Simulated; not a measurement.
# CSm3In, PBE: a self-consistent calculation at fixed positions

Program: an electronic-structure code (development build), plane waves with its own PAW datasets. The cell is a known structure type with other elements put in, then strained and with its atoms displaced. It was generated, and needn't be a real material.

## Input

Lengths are in Å, energies in eV and positions fractional. Keys for the starting density, mixing and convergence are left out.

```yaml
crystal:
  lattice:
    - [4.863445, -7.1e-05, 0.000214]
    - [-7.1e-05, 4.86492, 0.000169]
    - [0.000214, 0.000169, 4.863393]
  atoms:
    - { symbol: C, position: [0.533112, 0.487714, 0.472271] }
    - { symbol: Sm, position: [0.478509, 0.468377, 0.977464] }
    - { symbol: Sm, position: [0.994109, 0.545428, 0.523358] }
    - { symbol: Sm, position: [0.466614, 0.046257, 0.460335] }
    - { symbol: In, position: [0.04323, 0.027947, 0.961648] }
kpoints:
  mp_grid: { grid: [4, 4, 4], shift: [0.0, 0.0, 0.0] }
magnetization:
  spin_polarized: false
scf:
  occupations: { method: fermi_dirac }
  lower_state_search: "off"
hamiltonian:
  pseudopotentials: { kind: paw }
  xc: pbe
basis:
  ecutwfc: 420
```

## Result

- Free energy: -30570.2931 eV per cell, -6114.0586 eV per atom (its zero depends on the PAW datasets)
- Energy extrapolated to zero smearing: -30569.2852 eV per cell
- Valence electrons: 65
- k-points at the start of the run: 36
- Spin: not polarised

Electrons near each atom are the smooth valence density's integral over a sphere (radii in Å: C 1.06, Sm 1.40, In 1.40). The spheres may overlap, only waves up to 11 Å⁻¹ are summed, and the values aren't ionic charges.

| Atom | Electrons |
|---|---|
| C 1 | 3.82 |
| Sm 2 | 13.88 |
| Sm 3 | 13.87 |
| Sm 4 | 13.95 |
| In 5 | 11.59 |

Long-wave Fourier components of the smooth valence density, as its integral over the cell times exp(-iG·r), in electrons:

| h k l | d, Å | Re | Im |
|---|---|---|---|
| 0 1 0 | 4.865 | -5.20 | -4.63 |
| 1 0 0 | 4.863 | -5.20 | -5.84 |
| 0 0 1 | 4.863 | -5.13 | 2.40 |
| 0 1 1 | 3.440 | 1.09 | -5.64 |
| 1 -1 0 | 3.439 | 3.09 | -10.1 |
| 1 1 0 | 3.439 | 0.43 | 2.37 |
| 0 1 -1 | 3.439 | 2.12 | -0.55 |
| 1 0 1 | 3.439 | 0.97 | 2.35 |
| 1 0 -1 | 3.439 | 0.40 | -7.34 |
| 1 1 1 | 2.808 | 27.3 | 0.38 |
| 1 -1 1 | 2.808 | 26.7 | 8.86 |
| 1 -1 -1 | 2.808 | 27.6 | 2.72 |
| 1 1 -1 | 2.808 | 26.9 | -5.73 |
| 0 2 0 | 2.433 | 25.2 | -6.50 |

This state isn't known to be the ground state.
